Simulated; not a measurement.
# Sc4S6, PBE: a self-consistent calculation at fixed positions

Program: an electronic-structure code (development build), plane waves with its own PAW datasets. The cell is a known structure type with other elements put in, at an estimated volume. It was generated, and needn't be a real material.

## Input

Lengths are in Å, energies in eV and positions fractional. Keys for the starting density, mixing and convergence are left out.

```yaml
crystal:
  lattice:
    - [6.643312, 0.0, 0.0]
    - [-3.321656, 5.753277, 0.0]
    - [-3.321656, 1.917756, 5.966681]
  atoms:
    - { symbol: Sc, position: [0.35007, 0.64993, 0.05021] }
    - { symbol: Sc, position: [0.14993, 0.85007, 0.44979] }
    - { symbol: Sc, position: [0.64993, 0.35007, 0.94979] }
    - { symbol: Sc, position: [0.85007, 0.14993, 0.55021] }
    - { symbol: S, position: [0.5526, 0.75, 0.75] }
    - { symbol: S, position: [0.25, 0.0526, 0.75] }
    - { symbol: S, position: [0.9474, 0.4474, 0.75] }
    - { symbol: S, position: [0.4474, 0.25, 0.25] }
    - { symbol: S, position: [0.75, 0.9474, 0.25] }
    - { symbol: S, position: [0.0526, 0.5526, 0.25] }
kpoints:
  mp_grid: { grid: [4, 4, 3], shift: [0.0, 0.0, 0.0] }
magnetization:
  spin_polarized: false
scf:
  occupations: { method: fermi_dirac }
  lower_state_search: "off"
hamiltonian:
  pseudopotentials: { kind: paw }
  xc: pbe
basis:
  ecutwfc: 420
```

## Result

- Free energy: -13974.2598 eV per cell, -1397.4260 eV per atom (its zero depends on the PAW datasets)
- Energy extrapolated to zero smearing: -13974.2597 eV per cell
- Valence electrons: 80
- k-points at the start of the run: 17
- Spin: not polarised

Electrons near each atom are the smooth valence density's integral over a sphere (radii in Å: Sc 1.40, S 1.32). The spheres may overlap, only waves up to 11 Å⁻¹ are summed, and the values aren't ionic charges.

| Atom | Electrons |
|---|---|
| Sc 1 | 9.41 |
| Sc 2 | 9.41 |
| Sc 3 | 9.41 |
| Sc 4 | 9.41 |
| S 5 | 5.37 |
| S 6 | 5.37 |
| S 7 | 5.37 |
| S 8 | 5.37 |
| S 9 | 5.37 |
| S 10 | 5.37 |

Long-wave Fourier components of the smooth valence density, as the integral over the cell of the density times exp(-iG·r), in electrons:

| h k l | d, Å | Re | Im |
|---|---|---|---|
| 0 1 1 | 4.840 | -13.5 | 0.00 |
| 1 0 -1 | 4.840 | -13.5 | 0.00 |
| 1 -1 0 | 4.840 | -13.5 | 0.00 |
| 1 -1 -2 | 3.532 | -20.3 | 0.00 |
| 1 0 1 | 3.532 | -20.3 | 0.00 |
| 0 1 -1 | 3.532 | -20.3 | 0.00 |
| 2 -1 -1 | 3.322 | 18.0 | 0.00 |
| 1 1 0 | 3.322 | 18.0 | 0.00 |
| 1 -2 -1 | 3.322 | 18.0 | 0.00 |
| 0 0 2 | 2.983 | 4.32 | 0.00 |
| 1 1 1 | 2.902 | 12.6 | 0.00 |
| 1 1 -1 | 2.902 | -12.6 | 0.00 |
| 1 -2 0 | 2.902 | 12.6 | 0.00 |
| 1 -2 -2 | 2.902 | -12.6 | 0.00 |

This state isn't known to be the ground state.
